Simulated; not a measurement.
# Sr2H2Br2, a composed functional: a self-consistent calculation at fixed positions

Program: an electronic-structure code (development build), plane waves with its own PAW datasets. The cell is strained, with displaced atoms. It was generated, and needn't be a real material.

## Input

Lengths are in Å, energies in eV and positions fractional. Keys for the starting density, mixing and convergence are left out.

```yaml
crystal:
  lattice:
    - [4.336383, 0.024687, 0.000346]
    - [0.024687, 4.377225, 0.013954]
    - [0.000594, 0.023913, 7.323316]
  atoms:
    - { symbol: Sr, position: [0.021979, 0.509514, 0.160735] }
    - { symbol: Sr, position: [0.52471, 0.008238, 0.84775] }
    - { symbol: H, position: [0.999721, 0.008853, 0.997627] }
    - { symbol: H, position: [0.504363, 0.486373, 0.99949] }
    - { symbol: Br, position: [0.966135, 0.484269, 0.675391] }
    - { symbol: Br, position: [0.456108, 0.010559, 0.330765] }
kpoints:
  mp_grid: { grid: [4, 4, 3], shift: [0.5, 0.5, 0.5] }
magnetization:
  spin_polarized: false
scf:
  occupations: { method: methfessel_paxton, width: 0.0218 }
  lower_state_search: "off"
hamiltonian:
  pseudopotentials: { kind: paw }
  xc:
    exchange: { pbe: { weight: 1.0, kappa: 0.486, mu: 0.1574 } }
    correlation: pbe
basis:
  ecutwfc: 420
```

## Result

- Free energy: -12533.5973 eV per cell, -2088.9329 eV per atom (its zero depends on the PAW datasets)
- Energy extrapolated to zero smearing: -12533.5973 eV per cell
- Valence electrons: 36
- k-points at the start of the run: 24
- Spin: not polarised

Electrons near each atom are the smooth valence density's integral over a sphere (radii in Å: Sr 1.40, H 0.66, Br 1.40). The spheres may overlap, only waves up to 11 Å⁻¹ are summed, and the values aren't ionic charges.

| Atom | Electrons |
|---|---|
| Sr 1 | 8.00 |
| Sr 2 | 8.01 |
| H 3 | 0.65 |
| H 4 | 0.65 |
| Br 5 | 6.07 |
| Br 6 | 6.07 |

Long-wave Fourier components of the smooth valence density, as the integral over the cell of the density times exp(-iG·r), in electrons:

| h k l | d, Å | Re | Im |
|---|---|---|---|
| 0 0 1 | 7.323 | 5.64 | -0.11 |
| 0 1 0 | 4.377 | 0.02 | -0.87 |
| 1 0 0 | 4.336 | 0.09 | -0.15 |
| 0 1 1 | 3.768 | 0.79 | 2.67 |
| 0 1 -1 | 3.746 | -0.54 | -2.29 |
| 1 0 1 | 3.731 | -3.30 | -2.30 |
| 1 0 -1 | 3.731 | 3.01 | 2.83 |
| 0 0 2 | 3.662 | -6.87 | 0.43 |
| 1 1 0 | 3.098 | -13.6 | 0.36 |
| 1 -1 0 | 3.063 | -13.5 | -0.53 |
| 1 1 1 | 2.858 | -0.64 | 1.75 |
| 1 1 -1 | 2.849 | -1.11 | 1.42 |
| 1 -1 -1 | 2.830 | -0.39 | 0.95 |
| 1 -1 1 | 2.821 | -1.52 | 0.91 |

This state isn't known to be the ground state.
